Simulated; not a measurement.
# Ni4CeCd, PBE: a self-consistent calculation at fixed positions

Program: an electronic-structure code (development build), plane waves with its own PAW datasets. The cell is strained, with displaced atoms. It was generated, and needn't be a real material.

## Input

Lengths are in Å, energies in eV and positions fractional. Keys for the starting density, mixing and convergence are left out.

```yaml
crystal:
  lattice:
    - [-0.025719, 3.575442, 3.555075]
    - [3.543661, -0.024772, 3.554128]
    - [3.536659, 3.567494, -0.01777]
  atoms:
    - { symbol: Ni, position: [0.621689, 0.588127, 0.632939] }
    - { symbol: Ni, position: [0.121838, 0.608635, 0.659818] }
    - { symbol: Ni, position: [0.687164, 0.640846, 0.076839] }
    - { symbol: Ni, position: [0.57431, 0.190529, 0.595063] }
    - { symbol: Ce, position: [0.20623, 0.269333, 0.273184] }
    - { symbol: Cd, position: [0.993377, 0.029627, 0.974196] }
kpoints:
  mp_grid: { grid: [4, 4, 5], shift: [0.0, 0.0, 0.5] }
magnetization:
  spin_polarized: false
scf:
  occupations: { method: cold, width: 0.0155 }
  lower_state_search: "off"
hamiltonian:
  pseudopotentials: { kind: paw }
  xc: pbe
basis:
  ecutwfc: 420
```

## Result

- Free energy: -38189.7687 eV per cell, -6364.9614 eV per atom (its zero depends on the PAW datasets)
- Energy extrapolated to zero smearing: -38189.7686 eV per cell
- Valence electrons: 104
- k-points at the start of the run: 42
- Spin: not polarised

Electrons near each atom are the smooth valence density's integral over a sphere (radii in Å: Ni 1.38, Ce 1.40, Cd 1.40). The spheres may overlap, only waves up to 11 Å⁻¹ are summed, and the values aren't ionic charges.

| Atom | Electrons |
|---|---|
| Ni 1 | 17.83 |
| Ni 2 | 17.97 |
| Ni 3 | 17.86 |
| Ni 4 | 17.88 |
| Ce 5 | 9.53 |
| Cd 6 | 18.90 |

Long-wave Fourier components of the smooth valence density, as its integral over the cell times exp(-iG·r), in electrons:

| h k l | d, Å | Re | Im |
|---|---|---|---|
| 1 0 0 | 4.132 | -1.82 | 15.1 |
| 0 1 0 | 4.130 | -14.4 | 5.46 |
| 0 0 1 | 4.120 | -2.97 | 21.6 |
| 1 1 1 | 4.092 | -10.1 | -10.2 |
| 1 0 1 | 3.584 | 19.7 | 3.76 |
| 1 1 0 | 3.563 | 5.24 | -1.04 |
| 0 1 1 | 3.553 | 10.5 | 0.90 |
| 1 -1 0 | 2.535 | 16.8 | -9.53 |
| 0 1 -1 | 2.533 | 16.3 | 15.3 |
| 1 0 -1 | 2.523 | 17.6 | 7.35 |
| 2 1 1 | 2.521 | 12.0 | -2.01 |
| 1 1 2 | 2.512 | 13.7 | -2.02 |
| 1 2 1 | 2.509 | 15.9 | -7.08 |
| 1 -1 1 | 2.166 | 28.4 | -4.63 |

This state isn't known to be the ground state.
